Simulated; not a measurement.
# Yb4Sn2Zn10, r2SCAN: a self-consistent calculation at fixed positions

Program: an electronic-structure code (development build), plane waves with its own PAW datasets. The cell is a known structure type with other elements put in, at an estimated volume. It was generated, and needn't be a real material.

## Input

Lengths are in Å, energies in eV and positions fractional. Keys for the starting density, mixing and convergence are left out.

```yaml
crystal:
  lattice:
    - [4.385487, 0.0, 0.0]
    - [2.192744, -8.115248, 0.0]
    - [0.0, 0.0, -8.891988]
  atoms:
    - { symbol: Yb, position: [0.79501, 0.40998, 0.75] }
    - { symbol: Yb, position: [0.20499, 0.59002, 0.25] }
    - { symbol: Yb, position: [0.0, 0.0, 0.0] }
    - { symbol: Yb, position: [0.0, 0.0, 0.5] }
    - { symbol: Sn, position: [0.44456, 0.11088, 0.75] }
    - { symbol: Sn, position: [0.55544, 0.88912, 0.25] }
    - { symbol: Zn, position: [0.18568, 0.62864, 0.89143] }
    - { symbol: Zn, position: [0.81432, 0.37136, 0.39143] }
    - { symbol: Zn, position: [0.81432, 0.37136, 0.10857] }
    - { symbol: Zn, position: [0.18568, 0.62864, 0.60857] }
    - { symbol: Zn, position: [0.34375, 0.3125, 0.98334] }
    - { symbol: Zn, position: [0.65625, 0.6875, 0.48334] }
    - { symbol: Zn, position: [0.65625, 0.6875, 0.01666] }
    - { symbol: Zn, position: [0.34375, 0.3125, 0.51666] }
    - { symbol: Zn, position: [0.6043, 0.7914, 0.75] }
    - { symbol: Zn, position: [0.3957, 0.2086, 0.25] }
kpoints:
  mp_grid: { grid: [4, 3, 2], shift: [0.0, 0.0, 0.0] }
magnetization:
  spin_polarized: false
scf:
  occupations: { method: fermi_dirac, width: 0.026 }
  lower_state_search: standard
hamiltonian:
  pseudopotentials: { kind: paw }
  xc: r2scan
basis:
  ecutwfc: 500
```

## Result

- Free energy: -100563.6609 eV per cell, -6285.2288 eV per atom (its zero depends on the PAW datasets)
- Energy extrapolated to zero smearing: -100563.6486 eV per cell
- Valence electrons: 244
- k-points at the start of the run: 14
- Spin: not polarised

Electrons near each atom are the smooth valence density's integral over a sphere (radii in Å: Yb 1.40, Sn 1.40, Zn 1.40). The spheres may overlap, only waves up to 11 Å⁻¹ are summed, and the values aren't ionic charges.

| Atom | Electrons |
|---|---|
| Yb 1 | 22.09 |
| Yb 2 | 22.09 |
| Yb 3 | 21.98 |
| Yb 4 | 21.98 |
| Sn 5 | 12.49 |
| Sn 6 | 12.49 |
| Zn 7 | 11.43 |
| Zn 8 | 11.43 |
| Zn 9 | 11.43 |
| Zn 10 | 11.43 |
| Zn 11 | 11.47 |
| Zn 12 | 11.47 |
| Zn 13 | 11.47 |
| Zn 14 | 11.47 |
| Zn 15 | 11.33 |
| Zn 16 | 11.33 |

Long-wave Fourier components of the smooth valence density, as its integral over the cell times exp(-iG·r), in electrons:

| h k l | d, Å | Re | Im |
|---|---|---|---|
| 0 1 0 | 8.115 | -16.2 | 0.00 |
| 0 1 1 | 5.994 | 1.84 | 0.00 |
| 0 1 -1 | 5.994 | -1.84 | 0.00 |
| 0 0 2 | 4.446 | 6.00 | 0.00 |
| 1 0 0 | 4.234 | 7.83 | 0.00 |
| 1 1 0 | 4.234 | 7.81 | 0.00 |
| 0 2 0 | 4.058 | 11.6 | 0.00 |
| 0 1 2 | 3.899 | 29.1 | 0.00 |
| 0 1 -2 | 3.899 | 29.1 | 0.00 |
| 1 0 1 | 3.822 | -15.2 | 0.00 |
| 1 0 -1 | 3.822 | 15.2 | 0.00 |
| 1 1 1 | 3.822 | 15.2 | 0.00 |
| 1 1 -1 | 3.822 | -15.2 | 0.00 |
| 0 2 1 | 3.691 | -2.50 | 0.00 |

This state isn't known to be the ground state.
